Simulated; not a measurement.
# ZnCr2, RPBE: a self-consistent calculation at fixed positions

Program: an electronic-structure code (development build), plane waves with its own PAW datasets. The cell is a known structure type with other elements put in, then strained and with its atoms displaced. It was generated, and needn't be a real material.

## Input

Lengths are in Å, energies in eV and positions fractional. Keys for the starting density, mixing and convergence are left out.

```yaml
crystal:
  lattice:
    - [3.05321, -0.016956, -0.002652]
    - [-1.541289, 2.706692, 0.025131]
    - [-0.004081, 0.042299, 4.799353]
  atoms:
    - { symbol: Zn, position: [0.974864, 0.978647, 0.992858] }
    - { symbol: Cr, position: [0.311772, 0.665765, 0.254628], spin: 3, spin_axis: [-0.00085, 0.00881, 0.99996] }
    - { symbol: Cr, position: [0.664487, 0.332271, 0.747048], spin: -3, spin_axis: [-0.00085, 0.00881, 0.99996] }
kpoints:
  mp_grid: { grid: [7, 7, 4], shift: [0.0, 0.0, 0.5] }
magnetization:
  noncollinear: true
  spin_orbit: false
scf:
  occupations: { method: fermi_dirac }
hamiltonian:
  pseudopotentials: { kind: paw }
  xc: rpbe
basis:
  ecutwfc: 420
```

## Result

- Free energy: -10083.1210 eV per cell, -3361.0403 eV per atom (its zero depends on the PAW datasets)
- Energy extrapolated to zero smearing: -10083.0627 eV per cell
- Valence electrons: 40
- k-points at the start of the run: 98
- Spin: spinor wavefunctions
- Total spin moment of the cell: about (0.0, 0.0, 0.2) μB

Electrons near each atom are the smooth valence density's integral over a sphere (radii in Å: Zn 1.40, Cr 1.40). The spheres may overlap, only waves up to 11 Å⁻¹ are summed, and the values aren't ionic charges. The spin moments are the program's own, under a smooth weight round each atom that overlaps its neighbours', so an atom can show some of a neighbour's spin and they needn't add up to the total.

| Atom | Electrons | Spin moment (x, y, z), μB |
|---|---|---|
| Zn 1 | 13.01 | 0.00, 0.00, -0.01 |
| Cr 2 | 13.69 | 0.00, 0.02, 2.07 |
| Cr 3 | 13.82 | 0.00, -0.02, -1.94 |

Long-wave Fourier components of the smooth valence density, as its integral over the cell times exp(-iG·r), in electrons:

| h k l | d, Å | Re | Im |
|---|---|---|---|
| 0 0 1 | 4.799 | 9.71 | 0.47 |
| 0 1 0 | 2.698 | -0.84 | 1.01 |
| 1 -1 0 | 2.670 | -1.64 | -0.47 |
| 1 0 0 | 2.645 | 0.11 | 0.67 |
| 0 0 2 | 2.399 | -8.51 | 0.82 |
| 0 1 1 | 2.369 | 20.8 | 1.31 |
| 1 -1 -1 | 2.343 | -5.52 | -1.09 |
| 0 1 -1 | 2.334 | -6.08 | 0.49 |
| 1 0 1 | 2.323 | -6.58 | 0.50 |
| 1 -1 1 | 2.323 | 20.0 | 1.30 |
| 1 0 -1 | 2.309 | 20.7 | 1.90 |
| 0 1 2 | 1.809 | 11.0 | 1.25 |
| 1 -1 -2 | 1.794 | 12.5 | 0.17 |
| 1 0 2 | 1.784 | 11.1 | 1.75 |

This state isn't known to be the ground state.
